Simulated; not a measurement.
# Ca2In4P4, r2SCAN: a self-consistent calculation at fixed positions

Program: an electronic-structure code (development build), plane waves with its own PAW datasets. The cell is a slab in vacuum. It was generated, and needn't be a real material.

## Input

Lengths are in Å, energies in eV and positions fractional. Keys for the starting density, mixing and convergence are left out.

```yaml
crystal:
  lattice:
    - [7.166315, 0.0, 0.0]
    - [-2.163326, 17.449167, 0.0]
    - [0.0, 0.0, 17.32395346]
  atoms:
    - { symbol: Ca, position: [0.247939, 0.501613, 0.49874689] }
    - { symbol: Ca, position: [0.241192, 0.000763, 0.50468705] }
    - { symbol: In, position: [0.937734, 0.333518, 0.505621] }
    - { symbol: In, position: [0.574978, 0.816559, 0.50566877] }
    - { symbol: In, position: [0.886604, 0.16042, 0.49990169] }
    - { symbol: In, position: [0.548531, 0.667201, 0.49367283] }
    - { symbol: P, position: [0.558765, 0.407103, 0.4934499] }
    - { symbol: P, position: [0.901964, 0.89059, 0.4922314] }
    - { symbol: P, position: [0.571845, 0.095117, 0.50934987] }
    - { symbol: P, position: [0.926336, 0.604061, 0.49065013] }
kpoints:
  mp_grid: { grid: [3, 1, 1], shift: [0.5, 0.5, 0.0] }
magnetization:
  spin_polarized: false
scf:
  occupations: { method: cold, width: 0.0831 }
  lower_state_search: "off"
hamiltonian:
  pseudopotentials: { kind: paw }
  xc: r2scan
efield:
  axis: 3
  dipole_correction: true
basis:
  ecutwfc: 500
```

## Result

- Free energy: -29116.4814 eV per cell, -2911.6481 eV per atom (its zero depends on the PAW datasets)
- Energy extrapolated to zero smearing: -29116.4776 eV per cell
- Valence electrons: 92
- k-points at the start of the run: 2
- Spin: not polarised

Electrons near each atom are the smooth valence density's integral over a sphere (radii in Å: Ca 1.40, In 1.40, P 1.39). The spheres may overlap, only waves up to 11 Å⁻¹ are summed, and the values aren't ionic charges.

| Atom | Electrons |
|---|---|
| Ca 1 | 8.27 |
| Ca 2 | 8.29 |
| In 3 | 11.23 |
| In 4 | 11.43 |
| In 5 | 11.41 |
| In 6 | 11.33 |
| P 7 | 3.92 |
| P 8 | 4.12 |
| P 9 | 4.27 |
| P 10 | 3.89 |

Long-wave Fourier components of the smooth valence density, as its integral over the cell times exp(-iG·r), in electrons:

| h k l | d, Å | Re | Im |
|---|---|---|---|
| 0 1 0 | 17.449 | -0.85 | 1.59 |
| 0 0 1 | 17.324 | -89.8 | 0.13 |
| 0 1 1 | 12.294 | 1.62 | -0.53 |
| 0 1 -1 | 12.294 | 0.06 | -2.53 |
| 0 2 0 | 8.725 | -1.91 | -2.16 |
| 0 0 2 | 8.662 | 83.6 | -0.30 |
| 0 2 1 | 7.792 | 1.28 | 1.95 |
| 0 2 -1 | 7.792 | 2.66 | 2.28 |
| 0 1 2 | 7.759 | -2.23 | -0.47 |
| 0 1 -2 | 7.759 | 0.62 | 3.21 |
| 1 0 0 | 7.112 | -1.95 | 12.0 |
| 1 -1 0 | 6.889 | -0.75 | 28.9 |
| 1 0 1 | 6.579 | 2.04 | -11.5 |
| 1 0 -1 | 6.579 | 1.73 | -11.5 |

This state isn't known to be the ground state.
